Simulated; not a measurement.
# Zr, PBE: a self-consistent calculation at fixed positions

Program: an electronic-structure code (development build), plane waves with its own PAW datasets. The system is an isolated atom, molecule or cluster in a periodic box.

## Input

Lengths are in Å, energies in eV and positions fractional. Keys for the starting density, mixing and convergence are left out.

```yaml
crystal:
  lattice:
    - [9.251291, 0.0, 0.0]
    - [0.0, 10.071907, 0.0]
    - [0.0, 0.0, 11.657914]
  atoms:
    - { symbol: Zr, position: [0.383816, 0.227762, 0.453014] }
kpoints:
  mp_grid: { grid: [1, 1, 1], shift: [0.0, 0.0, 0.0] }
magnetization:
  spin_polarized: false
scf:
  occupations: { method: fermi_dirac, width: 0.0381 }
  lower_state_search: "off"
hamiltonian:
  pseudopotentials: { kind: paw }
  xc: pbe
basis:
  ecutwfc: 420
```

## Result

- Free energy: -4176.7468 eV per cell, -4176.7468 eV per atom (its zero depends on the PAW datasets)
- Energy extrapolated to zero smearing: -4176.6516 eV per cell
- Valence electrons: 12
- k-points at the start of the run: 1
- Spin: not polarised

Electrons near each atom are the smooth valence density's integral over a sphere (radii in Å: Zr 1.40). The spheres may overlap, only waves up to 11 Å⁻¹ are summed, and the values aren't ionic charges.

| Atom | Electrons |
|---|---|
| Zr 1 | 9.67 |

Long-wave Fourier components of the smooth valence density, as its integral over the cell times exp(-iG·r), in electrons:

| h k l | d, Å | Re | Im |
|---|---|---|---|
| 0 0 1 | 11.658 | -10.7 | -3.27 |
| 0 1 0 | 10.072 | 1.53 | -10.9 |
| 1 0 0 | 9.251 | -8.05 | -7.21 |
| 0 1 1 | 7.622 | -4.35 | 9.37 |
| 0 1 -1 | 7.622 | 1.60 | 10.2 |
| 1 0 1 | 7.247 | 5.28 | 8.70 |
| 1 0 -1 | 7.247 | 9.23 | 4.29 |
| 1 1 0 | 6.813 | -7.63 | 6.44 |
| 1 -1 0 | 6.813 | 5.56 | -8.30 |
| 1 1 1 | 5.882 | 8.68 | -3.73 |
| 1 1 -1 | 5.882 | 5.14 | -7.93 |
| 1 -1 1 | 5.882 | -7.32 | 5.98 |
| 1 -1 -1 | 5.882 | -2.75 | 9.04 |
| 0 0 2 | 5.829 | 7.83 | 5.25 |

A later search on this cell and these settings reached a state 24 meV per atom lower, so the state above isn't the ground state.
